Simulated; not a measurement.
# Ba2BiYO6, r2SCAN: a self-consistent calculation at fixed positions

Program: an electronic-structure code (development build), plane waves with its own PAW datasets. The cell matches entry 2002487 of the Crystallography Open Database, at 0.989 times its volume per atom.

## Input

Lengths are in Å, energies in eV and positions fractional. Keys for the starting density, mixing and convergence are left out.

```yaml
crystal:
  lattice:
    - [0.0, 4.268798, 4.268798]
    - [4.268798, 0.0, 4.268798]
    - [4.268798, 4.268798, 0.0]
  atoms:
    - { symbol: Ba, position: [0.25, 0.25, 0.25] }
    - { symbol: Ba, position: [0.75, 0.75, 0.75] }
    - { symbol: Bi, position: [0.0, 0.0, 0.0] }
    - { symbol: "Y", position: [0.5, 0.5, 0.5] }
    - { symbol: O, position: [0.754, 0.246, 0.246] }
    - { symbol: O, position: [0.246, 0.754, 0.246] }
    - { symbol: O, position: [0.246, 0.754, 0.754] }
    - { symbol: O, position: [0.754, 0.246, 0.754] }
    - { symbol: O, position: [0.246, 0.246, 0.754] }
    - { symbol: O, position: [0.754, 0.754, 0.246] }
kpoints:
  mp_grid: { grid: [4, 4, 4], shift: [0.0, 0.0, 0.0] }
magnetization:
  spin_polarized: false
scf:
  occupations: { method: fermi_dirac, width: 0.0366 }
  lower_state_search: "off"
hamiltonian:
  pseudopotentials: { kind: paw }
  xc: r2scan
basis:
  ecutwfc: 500
```

## Result

- Free energy: -31622.1982 eV per cell, -3162.2198 eV per atom (its zero depends on the PAW datasets)
- Energy extrapolated to zero smearing: -31622.1982 eV per cell
- Valence electrons: 82
- k-points at the start of the run: 8
- Spin: not polarised

Electrons near each atom are the smooth valence density's integral over a sphere (radii in Å: Ba 1.40, Bi 1.40, Y 1.40, O 0.95). The spheres may overlap, only waves up to 11 Å⁻¹ are summed, and the values aren't ionic charges.

| Atom | Electrons |
|---|---|
| Ba 1 | 7.33 |
| Ba 2 | 7.33 |
| Bi 3 | 13.17 |
| Y 4 | 9.31 |
| O 5 | 5.72 |
| O 6 | 5.72 |
| O 7 | 5.72 |
| O 8 | 5.72 |
| O 9 | 5.72 |
| O 10 | 5.72 |

Long-wave Fourier components of the smooth valence density, as its integral over the cell times exp(-iG·r), in electrons:

| h k l | d, Å | Re | Im |
|---|---|---|---|
| 0 0 1 | 4.929 | 4.11 | 0.00 |
| 0 1 0 | 4.929 | 4.11 | 0.00 |
| 1 0 0 | 4.929 | 4.11 | 0.00 |
| 1 1 1 | 4.929 | 4.11 | 0.00 |
| 0 1 1 | 4.269 | 17.1 | 0.00 |
| 1 0 1 | 4.269 | 17.1 | 0.00 |
| 1 1 0 | 4.269 | 17.1 | 0.00 |
| 0 1 -1 | 3.018 | 10.8 | 0.00 |
| 1 0 -1 | 3.018 | 10.8 | 0.00 |
| 1 1 2 | 3.018 | 10.8 | 0.00 |
| 1 2 1 | 3.018 | 10.8 | 0.00 |
| 1 -1 0 | 3.018 | 10.8 | 0.00 |
| 2 1 1 | 3.018 | 10.8 | 0.00 |
| 0 1 2 | 2.574 | 1.98 | 0.00 |

This state isn't known to be the ground state.
